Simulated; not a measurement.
# Ge2Zr2AsS, HSE06: a self-consistent calculation at fixed positions

Program: an electronic-structure code (development build), plane waves with its own PAW datasets. The cell is a crystal's, with a point defect. It was generated, and needn't be a real material.

## Input

Lengths are in Å, energies in eV and positions fractional. Keys for the starting density, mixing and convergence are left out.

```yaml
crystal:
  lattice:
    - [3.663775, 0.007431, 0.040075]
    - [0.007431, 3.643001, 0.003873]
    - [0.088809, 0.008583, 8.222762]
  atoms:
    - { symbol: Ge, position: [0.981499, 0.994559, 0.993387] }
    - { symbol: Ge, position: [0.527438, 0.451959, 0.007171] }
    - { symbol: Zr, position: [0.977551, 0.500002, 0.289549] }
    - { symbol: Zr, position: [0.461703, 0.991118, 0.726933] }
    - { symbol: As, position: [0.000112, 0.526821, 0.627306] }
    - { symbol: S, position: [0.472437, 0.972515, 0.380056] }
kpoints:
  mp_grid: { grid: [3, 3, 1], shift: [0, 0, 0] }
magnetization:
  spin_polarized: false
scf:
  occupations: { method: gaussian, width: 0.0953 }
hamiltonian:
  pseudopotentials: { kind: paw }
  xc: hse06
basis:
  ecutwfc: 420
```

## Result

The hybrid ran on the mesh above. Its free energy and density were then corrected to a 5×5×3 mesh, by adding the change that a PBE run showed between the two meshes.

- Free energy: -22729.3406 eV per cell, -3788.2234 eV per atom (its zero depends on the PAW datasets)
- Valence electrons: 73
- k-points at the start of the run: 5
- Spin: not polarised

Electrons near each atom are the smooth valence density's integral over a sphere (radii in Å: Ge 1.40, Zr 1.40, As 1.40, S 1.32). The spheres may overlap, only waves up to 11 Å⁻¹ are summed, and the values aren't ionic charges.

| Atom | Electrons |
|---|---|
| Ge 1 | 13.20 |
| Ge 2 | 13.18 |
| Zr 3 | 9.91 |
| Zr 4 | 10.06 |
| As 5 | 14.37 |
| S 6 | 5.45 |

Long-wave Fourier components of the smooth valence density, as its integral over the cell times exp(-iG·r), in electrons:

| h k l | d, Å | Re | Im |
|---|---|---|---|
| 0 0 1 | 8.221 | 8.39 | 6.67 |
| 0 0 2 | 4.111 | 7.74 | -6.73 |
| 1 0 0 | 3.663 | 8.14 | 1.75 |
| 0 1 0 | 3.643 | -7.27 | 0.10 |
| 1 0 1 | 3.373 | -3.77 | 1.42 |
| 0 1 1 | 3.333 | 4.90 | -0.43 |
| 0 1 -1 | 3.328 | 7.78 | -8.39 |
| 1 0 -1 | 3.319 | -8.03 | 5.18 |
| 1 0 2 | 2.765 | -0.22 | -3.05 |
| 0 0 3 | 2.740 | 32.1 | 3.64 |
| 0 1 2 | 2.729 | 1.39 | 6.37 |
| 0 1 -2 | 2.724 | -0.66 | -11.8 |
| 1 0 -2 | 2.706 | 0.30 | 9.28 |
| 1 1 0 | 2.588 | -2.63 | 1.24 |

This state isn't known to be the ground state.
